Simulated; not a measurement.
# Sn6Ti10, a composed functional: a self-consistent calculation at fixed positions

Program: an electronic-structure code (development build), plane waves with its own PAW datasets. The cell is strained, with displaced atoms. It was generated, and needn't be a real material.

## Input

Lengths are in Å, energies in eV and positions fractional. Keys for the starting density, mixing and convergence are left out.

```yaml
crystal:
  lattice:
    - [8.092937, -0.109086, -0.122759]
    - [-4.14094, 6.803457, 0.035838]
    - [-0.083181, -0.019984, 5.497893]
  atoms:
    - { symbol: Sn, position: [0.579847, 0.975372, 0.240821] }
    - { symbol: Sn, position: [0.601918, 0.591753, 0.715571] }
    - { symbol: Sn, position: [0.984698, 0.605408, 0.22291] }
    - { symbol: Sn, position: [0.393314, 0.981837, 0.734216] }
    - { symbol: Sn, position: [0.394198, 0.414444, 0.268322] }
    - { symbol: Sn, position: [0.016062, 0.379975, 0.712064] }
    - { symbol: Ti, position: [0.324773, 0.668828, 0.009035] }
    - { symbol: Ti, position: [0.667017, 0.337499, 0.51686] }
    - { symbol: Ti, position: [0.668692, 0.310771, 0.000539] }
    - { symbol: Ti, position: [0.320245, 0.667926, 0.502517] }
    - { symbol: Ti, position: [0.22597, 1.9e-05, 0.273044] }
    - { symbol: Ti, position: [0.233102, 0.251419, 0.754584] }
    - { symbol: Ti, position: [0.980611, 0.246612, 0.24266] }
    - { symbol: Ti, position: [0.746379, 0.980623, 0.749826] }
    - { symbol: Ti, position: [0.751919, 0.7442, 0.275342] }
    - { symbol: Ti, position: [0.982406, 0.758994, 0.723908] }
kpoints:
  mp_grid: { grid: [3, 3, 4], shift: [0.5, 0.0, 0.0] }
magnetization:
  spin_polarized: false
scf:
  occupations: { method: fermi_dirac }
  lower_state_search: "off"
hamiltonian:
  pseudopotentials: { kind: paw }
  xc: { exchange: r2scan, correlation: pbesol }
basis:
  ecutwfc: 500
```

## Result

- Free energy: -61368.1925 eV per cell, -3835.5120 eV per atom (its zero depends on the PAW datasets)
- Energy extrapolated to zero smearing: -61367.9910 eV per cell
- Valence electrons: 204
- k-points at the start of the run: 19
- Spin: not polarised

Electrons near each atom are the smooth valence density's integral over a sphere (radii in Å: Sn 1.40, Ti 1.40). The spheres may overlap, only waves up to 11 Å⁻¹ are summed, and the values aren't ionic charges.

| Atom | Electrons |
|---|---|
| Sn 1 | 12.68 |
| Sn 2 | 12.72 |
| Sn 3 | 12.67 |
| Sn 4 | 12.66 |
| Sn 5 | 12.63 |
| Sn 6 | 12.72 |
| Ti 7 | 11.08 |
| Ti 8 | 11.00 |
| Ti 9 | 10.94 |
| Ti 10 | 11.18 |
| Ti 11 | 10.66 |
| Ti 12 | 10.77 |
| Ti 13 | 10.71 |
| Ti 14 | 10.71 |
| Ti 15 | 10.81 |
| Ti 16 | 10.70 |

Long-wave Fourier components of the smooth valence density, as its integral over the cell times exp(-iG·r), in electrons:

| h k l | d, Å | Re | Im |
|---|---|---|---|
| 1 -1 0 | 7.023 | -12.2 | 3.46 |
| 1 0 0 | 6.854 | -11.7 | 0.03 |
| 0 1 0 | 6.747 | -13.7 | 3.75 |
| 0 0 1 | 5.496 | -9.09 | 0.35 |
| 1 -1 -1 | 4.376 | -4.32 | 0.18 |
| 1 0 -1 | 4.352 | 0.94 | 0.72 |
| 1 -1 1 | 4.282 | -6.96 | 4.07 |
| 0 1 -1 | 4.278 | 0.03 | -3.65 |
| 0 1 1 | 4.244 | 5.82 | -0.84 |
| 1 0 1 | 4.226 | 0.90 | 0.16 |
| 2 -1 0 | 4.044 | 1.28 | -0.07 |
| 1 -2 0 | 3.978 | -13.8 | -1.42 |
| 1 1 0 | 3.886 | -7.16 | -3.50 |
| 2 -2 0 | 3.512 | -3.73 | -3.98 |

This state isn't known to be the ground state.
